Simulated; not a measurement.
# Si2La, a composed functional: a self-consistent calculation at fixed positions

Program: an electronic-structure code (development build), plane waves with its own PAW datasets. The cell is a known structure type with other elements put in, at an estimated volume. It was generated, and needn't be a real material.

## Input

Lengths are in Å, energies in eV and positions fractional. Keys for the starting density, mixing and convergence are left out.

```yaml
crystal:
  lattice:
    - [4.166246, 0.0, 0.0]
    - [-2.083123, 3.608075, 0.0]
    - [0.0, 0.0, 4.258829]
  atoms:
    - { symbol: Si, position: [0.3333, 0.6667, 0.5] }
    - { symbol: Si, position: [0.6666, 0.3333, 0.5] }
    - { symbol: La, position: [0.0, 0.0, 0.0] }
kpoints:
  mp_grid: { grid: [5, 5, 4], shift: [0.0, 0.0, 0.0] }
magnetization:
  spin_polarized: false
scf:
  occupations: { method: gaussian, width: 0.0732 }
  lower_state_search: "off"
hamiltonian:
  pseudopotentials: { kind: paw }
  xc:
    exchange: { pbe: { weight: 1.0, kappa: 1.19, mu: 0.1959 } }
    correlation: lyp
basis:
  ecutwfc: 420
```

## Result

- Free energy: -7496.0103 eV per cell, -2498.6701 eV per atom (its zero depends on the PAW datasets)
- Energy extrapolated to zero smearing: -7496.0092 eV per cell
- Valence electrons: 19
- k-points at the start of the run: 27
- Spin: not polarised

Electrons near each atom are the smooth valence density's integral over a sphere (radii in Å: Si 1.40, La 1.40). The spheres may overlap, only waves up to 11 Å⁻¹ are summed, and the values aren't ionic charges.

| Atom | Electrons |
|---|---|
| Si 1 | 3.53 |
| Si 2 | 3.53 |
| La 3 | 8.28 |

Long-wave Fourier components of the smooth valence density, as the integral over the cell of the density times exp(-iG·r), in electrons:

| h k l | d, Å | Re | Im |
|---|---|---|---|
| 0 0 1 | 4.259 | 2.09 | 0.00 |
| 0 1 0 | 3.608 | 3.56 | 0.00 |
| 1 0 0 | 3.608 | 3.56 | 0.00 |
| 1 -1 0 | 3.608 | 3.56 | 0.00 |
| 0 1 1 | 2.753 | 4.22 | 0.00 |
| 0 1 -1 | 2.753 | 4.22 | 0.00 |
| 1 0 1 | 2.753 | 4.22 | 0.00 |
| 1 0 -1 | 2.753 | 4.22 | 0.00 |
| 1 -1 1 | 2.753 | 4.22 | 0.00 |
| 1 -1 -1 | 2.753 | 4.22 | 0.00 |
| 0 0 2 | 2.129 | 1.94 | 0.00 |
| 1 1 0 | 2.083 | 1.88 | 0.00 |
| 1 -2 0 | 2.083 | 1.88 | 0.00 |
| 2 -1 0 | 2.083 | 1.88 | 0.00 |

This state isn't known to be the ground state.
